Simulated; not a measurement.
# Pr2Cr2V6, PBE +U: a self-consistent calculation at fixed positions

Program: an electronic-structure code (development build), plane waves with its own PAW datasets. The cell is a known structure type with other elements put in, at an estimated volume. It was generated, and needn't be a real material.

## Input

Lengths are in Å, energies in eV and positions fractional. Keys for the starting density, mixing and convergence are left out.

```yaml
crystal:
  lattice:
    - [2.98847069, 5.17617806, 0.0]
    - [-2.98847069, 5.17617806, 0.0]
    - [0.0, 0.0, 5.55819645]
  atoms:
    - { symbol: Pr, position: [0.3333, 0.3334, 0.75], spin: 2.0 }
    - { symbol: Pr, position: [0.6666, 0.6667, 0.25], spin: -2.0 }
    - { symbol: Cr, position: [0.0, 0.0, 0.0], spin: 3.0 }
    - { symbol: Cr, position: [0.0, 0.0, 0.5], spin: -3.0 }
    - { symbol: V, position: [0.19335, 0.19335, 0.25], spin: 2.0 }
    - { symbol: V, position: [0.80665, 0.3867, 0.75], spin: -2.0 }
    - { symbol: V, position: [0.6133, 0.19335, 0.25], spin: 2.0 }
    - { symbol: V, position: [0.80665, 0.80665, 0.75], spin: -2.0 }
    - { symbol: V, position: [0.19335, 0.6133, 0.25], spin: 2.0 }
    - { symbol: V, position: [0.3867, 0.80665, 0.75], spin: -2.0 }
kpoints:
  mp_grid: { grid: [4, 4, 3], shift: [0.0, 0.0, 0.5] }
magnetization:
  spin_polarized: true
scf:
  occupations: { method: fermi_dirac, width: 0.0181 }
hamiltonian:
  pseudopotentials: { kind: paw }
  xc: pbe
  hubbard:
    projectors: all-electron-ortho-atomic
    sites:
      - { species: Cr, l: d, u_eff: 3.26 }
      - { species: Pr, l: f, u_eff: 4.43 }
      - { species: V, l: d, u_eff: 2.04 }
basis:
  ecutwfc: 420
```

## Result

- Free energy: -38073.8090 eV per cell, -3807.3809 eV per atom (its zero depends on the PAW datasets)
- Energy extrapolated to zero smearing: -38073.8056 eV per cell
- Valence electrons: 132
- k-points at the start of the run: 26
- Spin: collinear
- Total spin moment of the cell: about -1.9 μB

Electrons near each atom are the smooth valence density's integral over a sphere (radii in Å: Pr 1.40, Cr 1.40, V 1.40). The spheres may overlap, only waves up to 11 Å⁻¹ are summed, and the values aren't ionic charges. The spin moments are the program's own, from other spheres that don't overlap.

| Atom | Electrons | Spin moment, μB |
|---|---|---|
| Pr 1 | 10.61 | -2.05 |
| Pr 2 | 10.61 | -2.06 |
| Cr 3 | 13.80 | 3.05 |
| Cr 4 | 13.80 | 3.05 |
| V 5 | 12.36 | -2.05 |
| V 6 | 12.37 | -2.09 |
| V 7 | 12.36 | 2.32 |
| V 8 | 12.37 | 2.33 |
| V 9 | 12.37 | -2.08 |
| V 10 | 12.36 | -2.05 |

Long-wave Fourier components of the smooth valence density, as its integral over the cell times exp(-iG·r), in electrons:

| h k l | d, Å | Re | Im |
|---|---|---|---|
| 0 1 0 | 5.176 | 13.3 | 0.00 |
| 1 0 0 | 5.176 | 13.3 | -0.04 |
| 1 1 0 | 5.176 | 13.3 | -0.04 |
| 0 1 1 | 3.788 | -10.8 | 0.00 |
| 0 1 -1 | 3.788 | 10.8 | 0.00 |
| 1 0 1 | 3.788 | -10.9 | 0.05 |
| 1 0 -1 | 3.788 | 10.9 | -0.05 |
| 1 1 1 | 3.788 | 10.8 | -0.05 |
| 1 1 -1 | 3.788 | -10.8 | 0.05 |
| 1 -1 0 | 2.989 | 17.5 | -0.15 |
| 1 2 0 | 2.989 | 17.5 | -0.16 |
| 2 1 0 | 2.989 | 17.7 | -0.16 |
| 0 0 2 | 2.779 | -39.4 | 0.00 |
| 1 -1 1 | 2.632 | -0.08 | -0.11 |

This state isn't known to be the ground state. An open f shell has many self-consistent states, and a run often ends in a higher one.
